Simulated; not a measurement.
# BaP2Zn2, r2SCAN with spin-orbit coupling: a self-consistent calculation at fixed positions

Program: an electronic-structure code (development build), plane waves with its own PAW datasets. The cell is strained, with displaced atoms. It was generated, and needn't be a real material.

## Input

Lengths are in Å, energies in eV and positions fractional. Keys for the starting density, mixing and convergence are left out.

```yaml
crystal:
  lattice:
    - [0.033984, 4.030202, -0.074774]
    - [4.068488, 0.033984, -0.001381]
    - [2.053509, 2.155147, -6.715999]
  atoms:
    - { symbol: Ba, position: [0.985139, 0.089369, 0.004138] }
    - { symbol: P, position: [0.385072, 0.471647, 0.272154] }
    - { symbol: P, position: [0.631445, 0.566429, 0.719969] }
    - { symbol: Zn, position: [0.760017, 0.372318, 0.497191] }
    - { symbol: Zn, position: [0.306422, 0.784805, 0.460025] }
kpoints:
  mp_grid: { grid: [5, 5, 3], shift: [0.0, 0.0, 0.0] }
magnetization:
  noncollinear: true
  spin_orbit: true
scf:
  occupations: { method: fermi_dirac }
hamiltonian:
  pseudopotentials: { kind: paw_fr }
  xc: r2scan
basis:
  ecutwfc: 500
```

## Result

- Free energy: -14117.5499 eV per cell, -2823.5100 eV per atom (its zero depends on the PAW datasets)
- Energy extrapolated to zero smearing: -14117.5489 eV per cell
- Valence electrons: 44
- k-points at the start of the run: 38
- Spin: spinor wavefunctions, with every site's spin moment under 0.01 μB

Electrons near each atom are the smooth valence density's integral over a sphere (radii in Å: Ba 1.40, P 1.39, Zn 1.40). The spheres may overlap, only waves up to 11 Å⁻¹ are summed, and the values aren't ionic charges.

| Atom | Electrons |
|---|---|
| Ba 1 | 7.35 |
| P 2 | 4.80 |
| P 3 | 4.92 |
| Zn 4 | 11.80 |
| Zn 5 | 11.53 |

Long-wave Fourier components of the smooth valence density, as the integral over the cell of the density times exp(-iG·r), in electrons:

| h k l | d, Å | Re | Im |
|---|---|---|---|
| 0 0 1 | 6.675 | -15.3 | -3.09 |
| 1 0 1 | 3.896 | 2.24 | 0.38 |
| 0 1 1 | 3.892 | 10.2 | -5.30 |
| 0 1 0 | 3.891 | -5.86 | 0.44 |
| 1 0 0 | 3.817 | -1.87 | 1.26 |
| 0 0 2 | 3.337 | 16.3 | 4.11 |
| 1 0 2 | 3.043 | 8.45 | 0.21 |
| 0 1 2 | 3.003 | -1.59 | -0.36 |
| 0 1 -1 | 3.002 | 6.67 | -3.53 |
| 1 0 -1 | 2.933 | 10.1 | -1.27 |
| 1 1 1 | 2.886 | -8.08 | 6.72 |
| 1 -1 0 | 2.838 | -9.00 | -2.14 |
| 1 1 2 | 2.675 | 13.7 | -7.32 |
| 1 -1 1 | 2.637 | 16.6 | 7.67 |

This state isn't known to be the ground state.
